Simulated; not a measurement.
# Mn3O8Cd2, PBE: a self-consistent calculation at fixed positions

Program: an electronic-structure code (development build), plane waves with its own PAW datasets. The cell is strained, with displaced atoms. It was generated, and needn't be a real material.

## Input

Lengths are in Å, energies in eV and positions fractional. Keys for the starting density, mixing and convergence are left out.

```yaml
crystal:
  lattice:
    - [0.005186, 6.018195, -0.006629]
    - [5.580795, -3.004273, 0.001715]
    - [1.703519, 0.006777, -4.801544]
  atoms:
    - { symbol: Mn, position: [0.263975, 0.996601, 0.001056] }
    - { symbol: Mn, position: [0.739456, 0.992303, 0.000117] }
    - { symbol: O, position: [0.081647, 0.162097, 0.098159] }
    - { symbol: O, position: [0.924149, 0.837936, 0.896011] }
    - { symbol: Mn, position: [0.99563, 0.994747, 0.500198] }
    - { symbol: O, position: [0.340061, 0.194818, 0.603717] }
    - { symbol: O, position: [0.140101, 0.822745, 0.387648] }
    - { symbol: O, position: [0.677095, 0.817884, 0.37907] }
    - { symbol: O, position: [0.857424, 0.182134, 0.616928] }
    - { symbol: Cd, position: [0.723082, 0.442957, 0.346194] }
    - { symbol: Cd, position: [0.280292, 0.553623, 0.647714] }
    - { symbol: O, position: [0.597499, 0.200373, 0.064366] }
    - { symbol: O, position: [0.39633, 0.801157, 0.933358] }
kpoints:
  mp_grid: { grid: [4, 4, 4], shift: [0.0, 0.0, 0.0] }
magnetization:
  spin_polarized: false
scf:
  occupations: { method: fermi_dirac }
  lower_state_search: "off"
hamiltonian:
  pseudopotentials: { kind: paw }
  xc: pbe
basis:
  ecutwfc: 420
```

## Result

- Free energy: -32740.6786 eV per cell, -2518.5137 eV per atom (its zero depends on the PAW datasets)
- Energy extrapolated to zero smearing: -32740.3849 eV per cell
- Valence electrons: 133
- k-points at the start of the run: 36
- Spin: not polarised

Electrons near each atom are the smooth valence density's integral over a sphere (radii in Å: Mn 1.40, O 0.95, Cd 1.40). The spheres may overlap, only waves up to 11 Å⁻¹ are summed, and the values aren't ionic charges.

| Atom | Electrons |
|---|---|
| Mn 1 | 15.68 |
| Mn 2 | 15.69 |
| O 3 | 5.65 |
| O 4 | 5.67 |
| Mn 5 | 15.57 |
| O 6 | 5.60 |
| O 7 | 5.64 |
| O 8 | 5.65 |
| O 9 | 5.63 |
| Cd 10 | 18.56 |
| Cd 11 | 18.51 |
| O 12 | 5.59 |
| O 13 | 5.61 |

Long-wave Fourier components of the smooth valence density, as its integral over the cell times exp(-iG·r), in electrons:

| h k l | d, Å | Re | Im |
|---|---|---|---|
| 0 1 0 | 5.261 | 24.5 | 0.66 |
| 1 0 0 | 5.226 | 7.07 | 0.43 |
| 1 -1 0 | 5.222 | 8.17 | -0.48 |
| 0 0 1 | 4.801 | -4.71 | -0.54 |
| 0 1 1 | 4.343 | 25.2 | 0.58 |
| 1 0 1 | 3.875 | 13.1 | -0.09 |
| 1 -1 -1 | 3.865 | 12.8 | -0.20 |
| 1 -1 1 | 3.276 | -34.2 | -0.10 |
| 1 0 -1 | 3.272 | -33.3 | 0.06 |
| 0 1 -1 | 3.071 | 30.9 | 0.81 |
| 1 1 0 | 3.032 | 25.1 | 1.40 |
| 1 -2 0 | 3.029 | 25.1 | -0.78 |
| 2 -1 0 | 3.009 | 17.3 | 0.91 |
| 1 1 1 | 2.984 | -36.7 | -1.16 |

This state isn't known to be the ground state.
